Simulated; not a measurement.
# PtHf2, r2SCAN: a self-consistent calculation at fixed positions

Program: an electronic-structure code (development build), plane waves with its own PAW datasets. The cell is a crystal's, with a point defect. It was generated, and needn't be a real material.

## Input

Lengths are in Å, energies in eV and positions fractional. Keys for the starting density, mixing and convergence are left out.

```yaml
crystal:
  lattice:
    - [0.031568, 3.366659, 1.7e-05]
    - [3.34169, 0.031568, -0.000939]
    - [1.688227, 1.699084, -5.755802]
  atoms:
    - { symbol: Pt, position: [0.020472, 0.058774, 0.970795] }
    - { symbol: Hf, position: [0.269397, 0.217131, 0.336944] }
    - { symbol: Hf, position: [0.714455, 0.639155, 0.662941] }
kpoints:
  mp_grid: { grid: [6, 6, 3], shift: [0.0, 0.0, 0.5] }
magnetization:
  spin_polarized: false
scf:
  occupations: { method: fermi_dirac, width: 0.0882 }
  lower_state_search: "off"
hamiltonian:
  pseudopotentials: { kind: paw }
  xc: r2scan
basis:
  ecutwfc: 500
```

## Result

- Free energy: -44003.9147 eV per cell, -14667.9716 eV per atom (its zero depends on the PAW datasets)
- Energy extrapolated to zero smearing: -44003.8888 eV per cell
- Valence electrons: 70
- k-points at the start of the run: 56
- Spin: not polarised

Electrons near each atom are the smooth valence density's integral over a sphere (radii in Å: Pt 1.40, Hf 1.40). The spheres may overlap, only waves up to 11 Å⁻¹ are summed, and the values aren't ionic charges.

| Atom | Electrons |
|---|---|
| Pt 1 | 16.95 |
| Hf 2 | 23.93 |
| Hf 3 | 23.99 |

Long-wave Fourier components of the smooth valence density, as its integral over the cell times exp(-iG·r), in electrons:

| h k l | d, Å | Re | Im |
|---|---|---|---|
| 0 0 1 | 5.755 | -8.54 | 2.86 |
| 1 0 0 | 3.231 | 5.39 | -1.80 |
| 1 0 1 | 3.231 | -15.7 | -0.76 |
| 0 1 1 | 3.209 | -11.5 | -13.3 |
| 0 1 0 | 3.208 | 2.92 | -8.03 |
| 0 0 2 | 2.878 | -5.60 | 3.76 |
| 1 0 -1 | 2.530 | 36.9 | -1.33 |
| 1 0 2 | 2.530 | 37.9 | 3.62 |
| 0 1 2 | 2.521 | 35.6 | 12.9 |
| 0 1 -1 | 2.519 | 33.7 | 7.95 |
| 1 1 1 | 2.394 | 28.9 | 8.89 |
| 1 -1 0 | 2.349 | 34.2 | -9.18 |
| 1 1 2 | 2.211 | 8.88 | -0.15 |
| 1 1 0 | 2.210 | -15.0 | -15.4 |

This state isn't known to be the ground state.
